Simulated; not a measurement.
# Sn4O8, PBE: a self-consistent calculation at fixed positions

Program: an electronic-structure code (development build), plane waves with its own PAW datasets. The cell is strained, with displaced atoms. It was generated, and needn't be a real material.

## Input

Lengths are in Å, energies in eV and positions fractional. Keys for the starting density, mixing and convergence are left out.

```yaml
crystal:
  lattice:
    - [4.838653, 0.109787, 0.000659]
    - [0.11023, 4.633491, 3.368617]
    - [-0.109344, -4.579898, 3.288929]
  atoms:
    - { symbol: Sn, position: [0.0243, 0.011299, 0.046063] }
    - { symbol: Sn, position: [0.065527, 0.525446, 0.492182] }
    - { symbol: Sn, position: [0.537821, 0.480049, 0.00257] }
    - { symbol: Sn, position: [0.448895, 0.999241, 0.520826] }
    - { symbol: O, position: [0.354628, 0.634475, 0.346572] }
    - { symbol: O, position: [0.256146, 0.165587, 0.850658] }
    - { symbol: O, position: [0.212029, 0.157583, 0.28679] }
    - { symbol: O, position: [0.19748, 0.686851, 0.836564] }
    - { symbol: O, position: [0.699059, 0.838524, 0.12538] }
    - { symbol: O, position: [0.688313, 0.333986, 0.610138] }
    - { symbol: O, position: [0.802498, 0.308755, 0.130384] }
    - { symbol: O, position: [0.787581, 0.802757, 0.646646] }
kpoints:
  mp_grid: { grid: [4, 4, 4], shift: [0.5, 0.5, 0.0] }
magnetization:
  spin_polarized: false
scf:
  occupations: { method: fermi_dirac }
  lower_state_search: "off"
hamiltonian:
  pseudopotentials: { kind: paw }
  xc: pbe
basis:
  ecutwfc: 420
```

## Result

- Free energy: -28628.7629 eV per cell, -2385.7302 eV per atom (its zero depends on the PAW datasets)
- Energy extrapolated to zero smearing: -28628.7592 eV per cell
- Valence electrons: 104
- k-points at the start of the run: 32
- Spin: not polarised

Electrons near each atom are the smooth valence density's integral over a sphere (radii in Å: Sn 1.40, O 0.95). The spheres may overlap, only waves up to 11 Å⁻¹ are summed, and the values aren't ionic charges.

| Atom | Electrons |
|---|---|
| Sn 1 | 13.90 |
| Sn 2 | 12.73 |
| Sn 3 | 12.62 |
| Sn 4 | 12.38 |
| O 5 | 5.83 |
| O 6 | 5.73 |
| O 7 | 6.06 |
| O 8 | 5.75 |
| O 9 | 5.67 |
| O 10 | 5.57 |
| O 11 | 5.88 |
| O 12 | 5.64 |

Long-wave Fourier components of the smooth valence density, as its integral over the cell times exp(-iG·r), in electrons:

| h k l | d, Å | Re | Im |
|---|---|---|---|
| 0 1 0 | 5.437 | 0.19 | -0.50 |
| 0 0 1 | 5.352 | 1.49 | -3.11 |
| 1 0 0 | 4.835 | -1.43 | -6.05 |
| 0 1 -1 | 4.603 | 6.47 | -3.42 |
| 1 1 0 | 3.663 | 2.25 | -3.45 |
| 1 0 -1 | 3.637 | 3.01 | 7.14 |
| 1 -1 0 | 3.565 | 3.25 | -3.48 |
| 1 0 1 | 3.540 | 2.92 | 3.56 |
| 1 1 -1 | 3.414 | 35.2 | -2.39 |
| 0 1 1 | 3.328 | -0.09 | -5.32 |
| 1 -1 1 | 3.259 | 38.8 | -6.19 |
| 0 2 -1 | 2.804 | -0.38 | 7.20 |
| 0 1 -2 | 2.769 | -1.08 | 7.32 |
| 1 -1 -1 | 2.742 | 18.4 | 2.34 |

This state isn't known to be the ground state.
